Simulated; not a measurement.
# BaMn2O3, PBE: a self-consistent calculation at fixed positions

Program: an electronic-structure code (development build), plane waves with its own PAW datasets. The cell matches entry 2002227 of the Crystallography Open Database, at 0.994 times its volume per atom.

## Input

Lengths are in Å, energies in eV and positions fractional. Keys for the starting density, mixing and convergence are left out.

```yaml
crystal:
  lattice:
    - [0.0, 0.0, 3.544758]
    - [0.0, -4.37606, 0.0]
    - [5.472321, 2.18803, -1.772379]
  atoms:
    - { symbol: Ba, position: [0.5, 0.0, 0.0] }
    - { symbol: Mn, position: [0.1883, 0.6883, 0.3766] }
    - { symbol: Mn, position: [0.8117, 0.3117, 0.6234] }
    - { symbol: O, position: [0.203, 0.203, 0.406] }
    - { symbol: O, position: [0.797, 0.797, 0.594] }
    - { symbol: O, position: [0.0, 0.5, 0.0] }
kpoints:
  mp_grid: { grid: [5, 5, 4], shift: [0.0, 0.0, 0.0] }
magnetization:
  spin_polarized: false
scf:
  occupations: { method: fermi_dirac }
  lower_state_search: "off"
hamiltonian:
  pseudopotentials: { kind: paw }
  xc: pbe
basis:
  ecutwfc: 420
```

## Result

- Free energy: -15448.5225 eV per cell, -2574.7538 eV per atom (its zero depends on the PAW datasets)
- Energy extrapolated to zero smearing: -15448.3078 eV per cell
- Valence electrons: 58
- k-points at the start of the run: 51
- Spin: not polarised

Electrons near each atom are the smooth valence density's integral over a sphere (radii in Å: Ba 1.40, Mn 1.40, O 0.95). The spheres may overlap, only waves up to 11 Å⁻¹ are summed, and the values aren't ionic charges.

| Atom | Electrons |
|---|---|
| Ba 1 | 7.43 |
| Mn 2 | 14.40 |
| Mn 3 | 14.40 |
| O 4 | 5.58 |
| O 5 | 5.58 |
| O 6 | 5.59 |

Long-wave Fourier components of the smooth valence density, as its integral over the cell times exp(-iG·r), in electrons:

| h k l | d, Å | Re | Im |
|---|---|---|---|
| 0 0 1 | 5.472 | -15.5 | 0.00 |
| 0 1 0 | 4.063 | -5.93 | 0.00 |
| 0 1 -1 | 4.063 | -5.93 | 0.00 |
| 1 0 0 | 3.372 | 11.8 | 0.00 |
| 1 0 -1 | 3.372 | 11.8 | 0.00 |
| 0 1 1 | 2.802 | 10.3 | 0.00 |
| 0 1 -2 | 2.802 | 10.3 | 0.00 |
| 1 1 -1 | 2.755 | -18.4 | 0.00 |
| 1 -1 0 | 2.755 | -18.4 | 0.00 |
| 0 0 2 | 2.736 | 10.6 | 0.00 |
| 1 0 1 | 2.542 | -21.6 | 0.00 |
| 1 0 -2 | 2.542 | -21.6 | 0.00 |
| 1 1 0 | 2.460 | 0.66 | 0.00 |
| 1 1 -2 | 2.460 | 0.66 | 0.00 |

This state isn't known to be the ground state.
